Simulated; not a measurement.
# Bi2F2Tl2S4, a composed functional: a self-consistent calculation at fixed positions

Program: an electronic-structure code (development build), plane waves with its own PAW datasets. The cell is a known structure type with other elements put in, at an estimated volume. It was generated, and needn't be a real material.

## Input

Lengths are in Å, energies in eV and positions fractional. Keys for the starting density, mixing and convergence are left out.

```yaml
crystal:
  lattice:
    - [4.066455, 0.0, 0.0]
    - [0.0, 4.066455, 0.0]
    - [0.0, 0.0, 13.771514]
  atoms:
    - { symbol: Bi, position: [0.25, 0.25, 0.1025] }
    - { symbol: Bi, position: [0.75, 0.75, 0.8975] }
    - { symbol: F, position: [0.75, 0.25, 0.0] }
    - { symbol: F, position: [0.25, 0.75, 0.0] }
    - { symbol: Tl, position: [0.25, 0.25, 0.6286] }
    - { symbol: Tl, position: [0.75, 0.75, 0.3714] }
    - { symbol: S, position: [0.25, 0.25, 0.379] }
    - { symbol: S, position: [0.75, 0.75, 0.621] }
    - { symbol: S, position: [0.25, 0.25, 0.811] }
    - { symbol: S, position: [0.75, 0.75, 0.189] }
kpoints:
  mp_grid: { grid: [5, 5, 2], shift: [0.5, 0.5, 0.0] }
magnetization:
  spin_polarized: false
scf:
  occupations: { method: fermi_dirac, width: 0.0129 }
  lower_state_search: "off"
hamiltonian:
  pseudopotentials: { kind: paw }
  xc: { exchange: slater, correlation: pbe }
total_charge: -1
basis:
  ecutwfc: 420
```

## Result

- Free energy: -51049.6622 eV per cell, -5104.9662 eV per atom (its zero depends on the PAW datasets)
- Energy extrapolated to zero smearing: -51049.6606 eV per cell
- Valence electrons: 95
- k-points at the start of the run: 12
- Spin: not polarised

Electrons near each atom are the smooth valence density's integral over a sphere (radii in Å: Bi 1.40, F 0.96, Tl 1.40, S 1.32). The spheres may overlap, only waves up to 11 Å⁻¹ are summed, and the values aren't ionic charges.

| Atom | Electrons |
|---|---|
| Bi 1 | 12.54 |
| Bi 2 | 12.54 |
| F 3 | 6.63 |
| F 4 | 6.63 |
| Tl 5 | 11.27 |
| Tl 6 | 11.27 |
| S 7 | 5.06 |
| S 8 | 5.06 |
| S 9 | 5.16 |
| S 10 | 5.16 |

Long-wave Fourier components of the smooth valence density, as its integral over the cell times exp(-iG·r), in electrons:

| h k l | d, Å | Re | Im |
|---|---|---|---|
| 0 0 1 | 13.771 | 15.4 | 0.00 |
| 0 0 2 | 6.886 | 12.6 | 0.00 |
| 0 0 3 | 4.590 | 17.1 | 0.00 |
| 0 1 1 | 3.900 | 2.48 | 0.00 |
| 0 1 -1 | 3.900 | -2.48 | 0.00 |
| 1 0 1 | 3.900 | 2.48 | 0.00 |
| 1 0 -1 | 3.900 | -2.48 | 0.00 |
| 0 1 2 | 3.502 | -22.1 | 0.00 |
| 0 1 -2 | 3.502 | 22.1 | 0.00 |
| 1 0 2 | 3.502 | -22.1 | 0.00 |
| 1 0 -2 | 3.502 | 22.1 | 0.00 |
| 0 0 4 | 3.443 | -25.1 | 0.00 |
| 0 1 3 | 3.044 | -11.6 | 0.00 |
| 0 1 -3 | 3.044 | 11.6 | 0.00 |

This state isn't known to be the ground state.
